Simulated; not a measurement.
# Ag2P2Eu2, PBE: a self-consistent calculation at fixed positions

Program: an electronic-structure code (development build), plane waves with its own PAW datasets. The cell is strained, with displaced atoms. It was generated, and needn't be a real material.

## Input

Lengths are in Å, energies in eV and positions fractional. Keys for the starting density, mixing and convergence are left out.

```yaml
crystal:
  lattice:
    - [2.222735, 3.709027, -0.131324]
    - [-2.222066, 3.708641, -0.11155]
    - [-0.03625, -0.257061, 7.995406]
  atoms:
    - { symbol: Ag, position: [0.325955, 0.303799, 0.75809] }
    - { symbol: Ag, position: [0.673078, 0.701529, 0.273659] }
    - { symbol: P, position: [0.331194, 0.371837, 0.24694] }
    - { symbol: P, position: [0.681699, 0.674662, 0.725191] }
    - { symbol: Eu, position: [0.95436, 0.029563, 0.988749] }
    - { symbol: Eu, position: [0.001251, 0.983023, 0.489572] }
kpoints:
  mp_grid: { grid: [5, 5, 3], shift: [0.0, 0.5, 0.5] }
magnetization:
  spin_polarized: true
scf:
  occupations: { method: fermi_dirac }
hamiltonian:
  pseudopotentials: { kind: paw }
  xc: pbe
basis:
  ecutwfc: 420
```

## Result

- Free energy: -34229.7193 eV per cell, -5704.9532 eV per atom (its zero depends on the PAW datasets)
- Energy extrapolated to zero smearing: -34229.6555 eV per cell
- Valence electrons: 82
- k-points at the start of the run: 38
- Spin: collinear
- Total spin moment of the cell: about 14.0 μB

Electrons near each atom are the smooth valence density's integral over a sphere (radii in Å: Ag 1.40, P 1.39, Eu 1.40). The spheres may overlap, only waves up to 11 Å⁻¹ are summed, and the values aren't ionic charges. The spin moments are the program's own, from other spheres that don't overlap.

| Atom | Electrons | Spin moment, μB |
|---|---|---|
| Ag 1 | 18.26 | 0.00 |
| Ag 2 | 18.27 | 0.01 |
| P 3 | 4.56 | -0.05 |
| P 4 | 4.59 | -0.05 |
| Eu 5 | 14.79 | 6.75 |
| Eu 6 | 14.85 | 6.66 |

Long-wave Fourier components of the smooth valence density, as its integral over the cell times exp(-iG·r), in electrons:

| h k l | d, Å | Re | Im |
|---|---|---|---|
| 0 0 1 | 7.982 | -2.35 | 0.20 |
| 0 0 2 | 3.991 | -11.0 | 8.16 |
| 0 1 0 | 3.812 | 10.6 | -0.28 |
| 1 0 0 | 3.811 | 6.81 | 3.27 |
| 1 1 0 | 3.703 | 0.30 | 3.04 |
| 1 0 -1 | 3.495 | -19.7 | 0.10 |
| 0 1 -1 | 3.474 | -22.1 | -6.36 |
| 1 1 -1 | 3.446 | 16.7 | 2.86 |
| 0 1 1 | 3.406 | 22.7 | -5.97 |
| 1 0 1 | 3.385 | 20.1 | 0.53 |
| 1 1 1 | 3.279 | -14.2 | 1.78 |
| 1 0 -2 | 2.814 | 32.0 | 2.45 |
| 1 1 -2 | 2.807 | 34.6 | 1.47 |
| 0 1 -2 | 2.792 | 28.6 | -1.84 |

This state isn't known to be the ground state.
